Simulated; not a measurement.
# InSe3Cd, a composed functional: a self-consistent calculation at fixed positions

Program: an electronic-structure code (development build), plane waves with its own PAW datasets. The system is an isolated atom, molecule or cluster in a periodic box.

## Input

Lengths are in Å, energies in eV and positions fractional. Keys for the starting density, mixing and convergence are left out.

```yaml
crystal:
  lattice:
    - [13.782121, 0.0, 0.0]
    - [0.0, 12.356291, 0.0]
    - [0.0, 0.0, 13.373364]
  atoms:
    - { symbol: In, position: [0.560891661, 0.614481781, 0.474934925] }
    - { symbol: Se, position: [0.59704744, 0.582976783, 0.643801265] }
    - { symbol: Se, position: [0.654365573, 0.488182205, 0.356198735] }
    - { symbol: Se, position: [0.376536288, 0.588525069, 0.430394065] }
    - { symbol: Cd, position: [0.345634427, 0.385518219, 0.466761089] }
kpoints:
  mp_grid: { grid: [1, 1, 1], shift: [0.0, 0.0, 0.0] }
magnetization:
  spin_polarized: true
scf:
  occupations: { method: fermi_dirac }
hamiltonian:
  pseudopotentials: { kind: paw }
  xc: { exchange: r2scan, correlation: pbesol }
basis:
  ecutwfc: 500
```

## Result

- Free energy: -30346.2595 eV per cell, -6069.2519 eV per atom (its zero depends on the PAW datasets)
- Energy extrapolated to zero smearing: -30346.2148 eV per cell
- Valence electrons: 81
- k-points at the start of the run: 1
- Spin: collinear
- Total spin moment of the cell: about 2.8 μB

Electrons near each atom are the smooth valence density's integral over a sphere (radii in Å: In 1.40, Se 1.40, Cd 1.40). The spheres may overlap, only waves up to 11 Å⁻¹ are summed, and the values aren't ionic charges. The spin moments are the program's own, from other spheres that don't overlap.

| Atom | Electrons | Spin moment, μB |
|---|---|---|
| In 1 | 11.49 | -0.01 |
| Se 2 | 14.90 | 0.38 |
| Se 3 | 14.75 | 0.57 |
| Se 4 | 14.93 | 0.24 |
| Cd 5 | 18.55 | 0.14 |

Long-wave Fourier components of the smooth valence density, as its integral over the cell times exp(-iG·r), in electrons:

| h k l | d, Å | Re | Im |
|---|---|---|---|
| 1 0 0 | 13.782 | -55.6 | -0.40 |
| 0 0 1 | 13.373 | -64.9 | -12.6 |
| 0 1 0 | 12.356 | -66.4 | 10.4 |
| 1 0 1 | 9.598 | 40.5 | 12.9 |
| 1 0 -1 | 9.598 | 48.7 | 1.85 |
| 1 1 0 | 9.200 | 34.5 | -14.4 |
| 1 -1 0 | 9.200 | 56.1 | 8.90 |
| 0 1 1 | 9.075 | 47.4 | 4.53 |
| 0 1 -1 | 9.075 | 57.0 | -18.4 |
| 1 1 1 | 7.580 | -21.2 | -4.13 |
| 1 1 -1 | 7.580 | -31.3 | 13.9 |
| 1 -1 1 | 7.580 | -46.8 | -13.7 |
| 1 -1 -1 | 7.580 | -43.9 | -11.5 |
| 2 0 0 | 6.891 | 1.60 | -3.65 |

This state isn't known to be the ground state.
